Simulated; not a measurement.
# V2Pd4Al4, BLYP: a self-consistent calculation at fixed positions

Program: an electronic-structure code (development build), plane waves with its own PAW datasets. The cell is a known structure type with other elements put in, then strained and with its atoms displaced. It was generated, and needn't be a real material.

## Input

Lengths are in Å, energies in eV and positions fractional. Keys for the starting density, mixing and convergence are left out.

```yaml
crystal:
  lattice:
    - [4.14691, -0.02689, 0.098601]
    - [-0.02689, 4.146361, -0.020907]
    - [0.221332, -0.046931, 9.08706]
  atoms:
    - { symbol: V, position: [0.257293, 0.235315, 0.743138] }
    - { symbol: V, position: [0.754035, 0.771519, 0.264819] }
    - { symbol: Pd, position: [0.247783, 0.218558, 0.110327] }
    - { symbol: Pd, position: [0.741575, 0.827217, 0.861025] }
    - { symbol: Pd, position: [0.777388, 0.244171, 0.502662] }
    - { symbol: Pd, position: [0.260701, 0.720173, 0.519433] }
    - { symbol: Al, position: [0.250074, 0.243229, 0.371652] }
    - { symbol: Al, position: [0.78143, 0.726871, 0.611212] }
    - { symbol: Al, position: [0.763817, 0.280967, 0.984059] }
    - { symbol: Al, position: [0.254383, 0.752189, 0.998175] }
kpoints:
  mp_grid: { grid: [4, 4, 2], shift: [0.5, 0.0, 0.0] }
magnetization:
  spin_polarized: false
scf:
  occupations: { method: gaussian, width: 0.0343 }
  lower_state_search: "off"
hamiltonian:
  pseudopotentials: { kind: paw }
  xc: blyp
basis:
  ecutwfc: 420
```

## Result

- Free energy: -35950.6590 eV per cell, -3595.0659 eV per atom (its zero depends on the PAW datasets)
- Energy extrapolated to zero smearing: -35950.6549 eV per cell
- Valence electrons: 110
- k-points at the start of the run: 16
- Spin: not polarised

Electrons near each atom are the smooth valence density's integral over a sphere (radii in Å: V 1.40, Pd 1.40, Al 1.40). The spheres may overlap, only waves up to 11 Å⁻¹ are summed, and the values aren't ionic charges.

| Atom | Electrons |
|---|---|
| V 1 | 11.78 |
| V 2 | 11.69 |
| Pd 3 | 17.80 |
| Pd 4 | 17.81 |
| Pd 5 | 17.78 |
| Pd 6 | 17.78 |
| Al 7 | 2.71 |
| Al 8 | 3.35 |
| Al 9 | 2.78 |
| Al 10 | 2.77 |

Long-wave Fourier components of the smooth valence density, as its integral over the cell times exp(-iG·r), in electrons:

| h k l | d, Å | Re | Im |
|---|---|---|---|
| 0 0 1 | 9.079 | -10.2 | 4.68 |
| 0 0 2 | 4.540 | 11.6 | -2.64 |
| 0 1 0 | 4.146 | 9.25 | -1.66 |
| 1 0 0 | 4.143 | 1.09 | -0.24 |
| 1 0 1 | 3.839 | -2.05 | -3.54 |
| 0 1 -1 | 3.785 | 9.45 | -5.03 |
| 0 1 1 | 3.757 | 6.40 | -0.46 |
| 1 0 -1 | 3.703 | -1.80 | -0.94 |
| 1 0 2 | 3.136 | -25.8 | -4.62 |
| 0 1 -2 | 3.076 | 16.0 | -8.18 |
| 0 1 2 | 3.047 | -24.5 | -0.26 |
| 0 0 3 | 3.026 | -33.4 | 0.49 |
| 1 0 -2 | 2.990 | 28.3 | -3.08 |
| 1 -1 0 | 2.949 | 14.9 | 8.66 |

This state isn't known to be the ground state.
